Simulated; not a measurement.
# RhC4O4N2H6, a composed functional: a self-consistent calculation at fixed positions

Program: an electronic-structure code (development build), plane waves with its own PAW datasets. The system is an isolated atom, molecule or cluster in a periodic box.

## Input

Lengths are in Å, energies in eV and positions fractional. Keys for the starting density, mixing and convergence are left out.

```yaml
crystal:
  lattice:
    - [12.977297, 0.0, 0.0]
    - [0.0, 12.089216, 0.0]
    - [0.0, 0.0, 12.892084]
  atoms:
    - { symbol: Rh, position: [0.504836955, 0.500909124, 0.500996043], spin: 1 }
    - { symbol: C, position: [0.526526599, 0.39364494, 0.37907964] }
    - { symbol: O, position: [0.540357219, 0.333377132, 0.311550338] }
    - { symbol: C, position: [0.42626914, 0.608505217, 0.404326723] }
    - { symbol: O, position: [0.38631221, 0.667759003, 0.349449564] }
    - { symbol: C, position: [0.481381155, 0.606679537, 0.622334961] }
    - { symbol: O, position: [0.470332805, 0.666006031, 0.688449662] }
    - { symbol: C, position: [0.58249332, 0.393765108, 0.597454999] }
    - { symbol: O, position: [0.626111163, 0.332240997, 0.651801426] }
    - { symbol: "N", position: [0.640135278, 0.578684183, 0.466033116] }
    - { symbol: H, position: [0.63072547, 0.643188831, 0.412952458] }
    - { symbol: H, position: [0.673458286, 0.612776789, 0.53059865] }
    - { symbol: H, position: [0.69049541, 0.525485661, 0.431171023] }
    - { symbol: "N", position: [0.369559721, 0.42135994, 0.534769548] }
    - { symbol: H, position: [0.30950459, 0.458359836, 0.495840864] }
    - { symbol: H, position: [0.372470118, 0.341489471, 0.514220805] }
    - { symbol: H, position: [0.354852939, 0.429665877, 0.612237436] }
kpoints:
  mp_grid: { grid: [1, 1, 1], shift: [0.0, 0.0, 0.0] }
magnetization:
  spin_polarized: true
scf:
  occupations: { method: fermi_dirac }
hamiltonian:
  pseudopotentials: { kind: paw }
  xc: { exchange: r2scan, correlation: pbe }
basis:
  ecutwfc: 500
```

## Result

- Free energy: -10554.1624 eV per cell, -620.8331 eV per atom (its zero depends on the PAW datasets)
- Energy extrapolated to zero smearing: -10554.1282 eV per cell
- Valence electrons: 73
- k-points at the start of the run: 1
- Spin: collinear
- Total spin moment of the cell: about 2.8 μB

Electrons near each atom are the smooth valence density's integral over a sphere (radii in Å: Rh 1.40, C 1.06, O 0.95, N 1.02, H 0.66). The spheres may overlap, only waves up to 11 Å⁻¹ are summed, and the values aren't ionic charges. The spin moments are the program's own, from other spheres that don't overlap.

| Atom | Electrons | Spin moment, μB |
|---|---|---|
| Rh 1 | 16.93 | 1.05 |
| C 2 | 4.84 | 0.05 |
| O 3 | 6.02 | 0.03 |
| C 4 | 4.93 | 0.05 |
| O 5 | 6.05 | 0.03 |
| C 6 | 4.99 | 0.04 |
| O 7 | 6.07 | 0.03 |
| C 8 | 4.74 | 0.06 |
| O 9 | 5.98 | 0.03 |
| N 10 | 5.53 | 0.04 |
| H 11 | 0.92 | 0.00 |
| H 12 | 0.95 | 0.00 |
| H 13 | 0.96 | 0.00 |
| N 14 | 5.57 | 0.04 |
| H 15 | 0.94 | 0.00 |
| H 16 | 0.99 | 0.00 |
| H 17 | 0.96 | 0.00 |

Long-wave Fourier components of the smooth valence density, as its integral over the cell times exp(-iG·r), in electrons:

| h k l | d, Å | Re | Im |
|---|---|---|---|
| 1 0 0 | 12.977 | -60.7 | 1.93 |
| 0 0 1 | 12.892 | -54.5 | 0.19 |
| 0 1 0 | 12.089 | -53.3 | 0.15 |
| 1 0 1 | 9.146 | 41.9 | -1.40 |
| 1 0 -1 | 9.146 | 47.7 | -1.31 |
| 1 1 0 | 8.846 | 50.9 | -1.72 |
| 1 -1 0 | 8.846 | 38.1 | -0.98 |
| 0 1 1 | 8.819 | 42.6 | -0.41 |
| 0 1 -1 | 8.819 | 42.7 | 0.05 |
| 1 1 1 | 7.294 | -33.5 | 1.39 |
| 1 1 -1 | 7.294 | -40.8 | 1.14 |
| 1 -1 1 | 7.294 | -35.8 | 1.07 |
| 1 -1 -1 | 7.294 | -31.7 | 0.60 |
| 2 0 0 | 6.489 | 33.5 | -2.03 |

This state isn't known to be the ground state.
